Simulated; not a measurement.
# Ge4Rh4Lu4, PBE: a self-consistent calculation at fixed positions

Program: an electronic-structure code (development build), plane waves with its own PAW datasets. The cell is strained, with displaced atoms. It was generated, and needn't be a real material.

## Input

Lengths are in Å, energies in eV and positions fractional. Keys for the starting density, mixing and convergence are left out.

```yaml
crystal:
  lattice:
    - [6.641338, 0.001912, 0.003199]
    - [0.001197, 4.168002, -0.00172]
    - [0.003559, -0.003057, 7.391064]
  atoms:
    - { symbol: Ge, position: [0.800302, 0.256421, 0.609104] }
    - { symbol: Ge, position: [0.709931, 0.769263, 0.1206] }
    - { symbol: Ge, position: [0.30071, 0.265075, 0.896395] }
    - { symbol: Ge, position: [0.215676, 0.734404, 0.391552] }
    - { symbol: Rh, position: [0.169857, 0.230453, 0.561354] }
    - { symbol: Rh, position: [0.341623, 0.769323, 0.051876] }
    - { symbol: Rh, position: [0.660942, 0.25254, 0.942906] }
    - { symbol: Rh, position: [0.849891, 0.721274, 0.440792] }
    - { symbol: Lu, position: [0.508827, 0.239673, 0.314938] }
    - { symbol: Lu, position: [0.982136, 0.753481, 0.804424] }
    - { symbol: Lu, position: [0.003679, 0.239593, 0.216884] }
    - { symbol: Lu, position: [0.491547, 0.74148, 0.701427] }
kpoints:
  mp_grid: { grid: [3, 4, 3], shift: [0.0, 0.0, 0.0] }
magnetization:
  spin_polarized: false
scf:
  occupations: { method: fermi_dirac }
  lower_state_search: "off"
hamiltonian:
  pseudopotentials: { kind: paw }
  xc: pbe
basis:
  ecutwfc: 420
```

## Result

- Free energy: -101731.6140 eV per cell, -8477.6345 eV per atom (its zero depends on the PAW datasets)
- Energy extrapolated to zero smearing: -101731.5361 eV per cell
- Valence electrons: 224
- k-points at the start of the run: 19
- Spin: not polarised

Electrons near each atom are the smooth valence density's integral over a sphere (radii in Å: Ge 1.40, Rh 1.40, Lu 1.40). The spheres may overlap, only waves up to 11 Å⁻¹ are summed, and the values aren't ionic charges.

| Atom | Electrons |
|---|---|
| Ge 1 | 13.48 |
| Ge 2 | 13.43 |
| Ge 3 | 13.50 |
| Ge 4 | 13.47 |
| Rh 5 | 16.58 |
| Rh 6 | 16.56 |
| Rh 7 | 16.55 |
| Rh 8 | 16.64 |
| Lu 9 | 22.99 |
| Lu 10 | 23.00 |
| Lu 11 | 23.05 |
| Lu 12 | 23.02 |

Long-wave Fourier components of the smooth valence density, as the integral over the cell of the density times exp(-iG·r), in electrons:

| h k l | d, Å | Re | Im |
|---|---|---|---|
| 0 0 1 | 7.391 | -3.57 | -0.35 |
| 1 0 0 | 6.641 | -0.65 | 1.09 |
| 1 0 1 | 4.942 | -11.7 | -0.75 |
| 1 0 -1 | 4.938 | -12.8 | 2.82 |
| 0 1 0 | 4.168 | 1.36 | -0.23 |
| 0 0 2 | 3.696 | -16.0 | 7.36 |
| 0 1 -1 | 3.632 | 30.8 | 6.85 |
| 0 1 1 | 3.629 | -24.0 | 0.42 |
| 1 1 0 | 3.531 | -0.35 | -0.92 |
| 1 -1 0 | 3.529 | -0.05 | -2.19 |
| 2 0 0 | 3.321 | 17.6 | 7.47 |
| 1 0 2 | 3.231 | 6.27 | -3.72 |
| 1 0 -2 | 3.228 | -13.9 | -4.14 |
| 1 1 -1 | 3.187 | 5.33 | 1.47 |

This state isn't known to be the ground state.
